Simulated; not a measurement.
# Sn4Si4, PBE: a self-consistent calculation at fixed positions

Program: an electronic-structure code (development build), plane waves with its own PAW datasets. The cell is a known structure type with other elements put in, then strained and with its atoms displaced. It was generated, and needn't be a real material.

## Input

Lengths are in Å, energies in eV and positions fractional. Keys for the starting density, mixing and convergence are left out.

```yaml
crystal:
  lattice:
    - [5.634034, 0.100717, 0.1093]
    - [0.134745, 7.476706, -0.006088]
    - [0.077011, -0.003206, 3.952738]
  atoms:
    - { symbol: Sn, position: [0.129682, 0.191823, 0.267513] }
    - { symbol: Sn, position: [0.866527, 0.819299, 0.773018] }
    - { symbol: Sn, position: [0.620925, 0.322842, 0.778535] }
    - { symbol: Sn, position: [0.372067, 0.692518, 0.222691] }
    - { symbol: Si, position: [0.607577, 0.002297, 0.235334] }
    - { symbol: Si, position: [0.417505, 0.958817, 0.716038] }
    - { symbol: Si, position: [0.126541, 0.453399, 0.740253] }
    - { symbol: Si, position: [0.901169, 0.542502, 0.258178] }
kpoints:
  mp_grid: { grid: [3, 3, 5], shift: [0.5, 0.0, 0.0] }
magnetization:
  spin_polarized: false
scf:
  occupations: { method: fermi_dirac }
  lower_state_search: "off"
hamiltonian:
  pseudopotentials: { kind: paw }
  xc: pbe
basis:
  ecutwfc: 420
```

## Result

- Free energy: -26636.0493 eV per cell, -3329.5062 eV per atom (its zero depends on the PAW datasets)
- Energy extrapolated to zero smearing: -26635.9848 eV per cell
- Valence electrons: 72
- k-points at the start of the run: 23
- Spin: not polarised

Electrons near each atom are the smooth valence density's integral over a sphere (radii in Å: Sn 1.40, Si 1.40). The spheres may overlap, only waves up to 11 Å⁻¹ are summed, and the values aren't ionic charges.

| Atom | Electrons |
|---|---|
| Sn 1 | 12.21 |
| Sn 2 | 12.28 |
| Sn 3 | 12.14 |
| Sn 4 | 12.24 |
| Si 5 | 3.62 |
| Si 6 | 3.60 |
| Si 7 | 3.40 |
| Si 8 | 3.37 |

Long-wave Fourier components of the smooth valence density, as its integral over the cell times exp(-iG·r), in electrons:

| h k l | d, Å | Re | Im |
|---|---|---|---|
| 0 1 0 | 7.473 | -0.05 | 0.85 |
| 1 0 0 | 5.628 | -1.13 | -0.19 |
| 1 1 0 | 4.575 | 3.39 | -0.15 |
| 1 -1 0 | 4.420 | 5.83 | 1.45 |
| 0 0 1 | 3.950 | 3.33 | -0.10 |
| 0 2 0 | 3.736 | -20.0 | 3.10 |
| 0 1 -1 | 3.496 | -1.34 | 2.34 |
| 0 1 1 | 3.489 | -0.84 | 1.76 |
| 1 0 1 | 3.294 | -23.6 | 1.22 |
| 1 0 -1 | 3.176 | 19.3 | 2.48 |
| 1 2 0 | 3.166 | -16.7 | 0.60 |
| 1 -2 0 | 3.063 | 16.0 | 2.64 |
| 1 1 1 | 3.036 | -17.4 | 2.73 |
| 1 -1 1 | 2.994 | 18.9 | 0.58 |

This state isn't known to be the ground state.
